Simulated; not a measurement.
# Pt3Se3Lu3, revPBE0: a self-consistent calculation at fixed positions

Program: an electronic-structure code (development build), plane waves with its own PAW datasets. The cell is a known structure type with other elements put in, at an estimated volume. It was generated, and needn't be a real material.

## Input

Lengths are in Å, energies in eV and positions fractional. Keys for the starting density, mixing and convergence are left out.

```yaml
crystal:
  lattice:
    - [7.701168, 0.0, 0.0]
    - [-3.850584, 6.669409, 0.0]
    - [0.0, 0.0, 4.232351]
  atoms:
    - { symbol: Pt, position: [0.3333, 0.6667, 0.5] }
    - { symbol: Pt, position: [0.6667, 0.3333, 0.5] }
    - { symbol: Se, position: [0.2414, 0.0, 0.5] }
    - { symbol: Se, position: [0.7586, 0.7586, 0.5] }
    - { symbol: Se, position: [0.0, 0.2414, 0.5] }
    - { symbol: Pt, position: [0.0, 0.0, 0.0] }
    - { symbol: Lu, position: [0.58663, 0.0, 0.0] }
    - { symbol: Lu, position: [0.41337, 0.41337, 0.0] }
    - { symbol: Lu, position: [0.0, 0.58663, 0.0] }
kpoints:
  mp_grid: { grid: [2, 2, 3], shift: [0, 0, 0] }
magnetization:
  spin_polarized: false
scf:
  occupations: { method: methfessel_paxton, width: 0.0641 }
hamiltonian:
  pseudopotentials: { kind: paw }
  xc: revpbe0
basis:
  ecutwfc: 420
```

## Result

The hybrid ran on the mesh above. Its free energy and density were then corrected to a 3×3×4 mesh, by adding the change that a revPBE run showed between the two meshes.

- Free energy: -98226.5768 eV per cell, -10914.0641 eV per atom (its zero depends on the PAW datasets)
- Valence electrons: 177
- k-points at the start of the run: 6
- Spin: not polarised

Electrons near each atom are the smooth valence density's integral over a sphere (radii in Å: Pt 1.40, Se 1.40, Lu 1.40). The spheres may overlap, only waves up to 11 Å⁻¹ are summed, and the values aren't ionic charges.

| Atom | Electrons |
|---|---|
| Pt 1 | 16.85 |
| Pt 2 | 16.85 |
| Se 3 | 14.83 |
| Se 4 | 14.84 |
| Se 5 | 14.83 |
| Pt 6 | 16.84 |
| Lu 7 | 22.54 |
| Lu 8 | 22.55 |
| Lu 9 | 22.54 |

Long-wave Fourier components of the smooth valence density, as its integral over the cell times exp(-iG·r), in electrons:

| h k l | d, Å | Re | Im |
|---|---|---|---|
| 1 -1 0 | 6.669 | -0.02 | 0.00 |
| 0 0 1 | 4.232 | 7.56 | 0.00 |
| 1 1 0 | 3.851 | 4.74 | 13.6 |
| 1 -2 0 | 3.851 | 4.73 | 13.6 |
| 2 -1 0 | 3.851 | 4.73 | -13.6 |
| 0 1 1 | 3.574 | -1.48 | -0.01 |
| 0 1 -1 | 3.574 | -1.48 | -0.01 |
| 1 0 1 | 3.574 | -1.48 | -0.01 |
| 1 0 -1 | 3.574 | -1.48 | -0.01 |
| 1 -1 1 | 3.574 | -1.48 | 0.00 |
| 1 -1 -1 | 3.574 | -1.48 | 0.00 |
| 0 2 0 | 3.335 | 23.3 | 0.01 |
| 2 0 0 | 3.335 | 23.3 | 0.01 |
| 2 -2 0 | 3.335 | 23.3 | 0.00 |

This state isn't known to be the ground state.
